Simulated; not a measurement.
# SeBi2O2, PBE: a self-consistent calculation at fixed positions

Program: an electronic-structure code (development build), plane waves with its own PAW datasets. The cell matches entry 1541953 of the Crystallography Open Database, at 0.996 times its volume per atom.

## Input

Lengths are in Å, energies in eV and positions fractional. Keys for the starting density, mixing and convergence are left out.

```yaml
crystal:
  lattice:
    - [0.0, 3.886132, 0.0]
    - [3.886132, 0.0, 0.0]
    - [1.943066, 1.943066, -6.09886]
  atoms:
    - { symbol: Se, position: [0.0, 0.0, 0.0] }
    - { symbol: Bi, position: [0.353, 0.353, 0.294] }
    - { symbol: Bi, position: [0.647, 0.647, 0.706] }
    - { symbol: O, position: [0.5, 0.0, 0.0] }
    - { symbol: O, position: [0.0, 0.5, 0.0] }
kpoints:
  mp_grid: { grid: [5, 5, 3], shift: [0.0, 0.0, 0.0] }
magnetization:
  spin_polarized: false
scf:
  occupations: { method: tetrahedron }
  lower_state_search: "off"
hamiltonian:
  pseudopotentials: { kind: paw }
  xc: pbe
basis:
  ecutwfc: 420
```

## Result

- Free energy: -31391.2012 eV per cell, -6278.2402 eV per atom (its zero depends on the PAW datasets)
- Valence electrons: 58
- k-points at the start of the run: 24
- Spin: not polarised

Electrons near each atom are the smooth valence density's integral over a sphere (radii in Å: Se 1.40, Bi 1.40, O 0.95). The spheres may overlap, only waves up to 11 Å⁻¹ are summed, and the values aren't ionic charges.

| Atom | Electrons |
|---|---|
| Se 1 | 15.71 |
| Bi 2 | 12.61 |
| Bi 3 | 12.61 |
| O 4 | 5.71 |
| O 5 | 5.71 |

Long-wave Fourier components of the smooth valence density, as its integral over the cell times exp(-iG·r), in electrons:

| h k l | d, Å | Re | Im |
|---|---|---|---|
| 0 0 1 | 6.099 | 18.5 | 0.00 |
| 0 1 0 | 3.703 | 0.69 | 0.00 |
| 0 1 1 | 3.703 | 0.69 | 0.00 |
| 1 0 0 | 3.703 | 0.69 | 0.00 |
| 1 0 1 | 3.703 | 0.69 | 0.00 |
| 0 0 2 | 3.049 | 6.06 | 0.00 |
| 0 1 2 | 2.809 | 23.8 | 0.00 |
| 0 1 -1 | 2.809 | 23.8 | 0.00 |
| 1 0 2 | 2.809 | 23.8 | 0.00 |
| 1 0 -1 | 2.809 | 23.8 | 0.00 |
| 1 1 1 | 2.748 | 16.0 | 0.00 |
| 1 -1 0 | 2.748 | 16.0 | 0.00 |
| 1 1 0 | 2.505 | -1.59 | 0.00 |
| 1 1 2 | 2.505 | -1.58 | 0.00 |

This state isn't known to be the ground state.
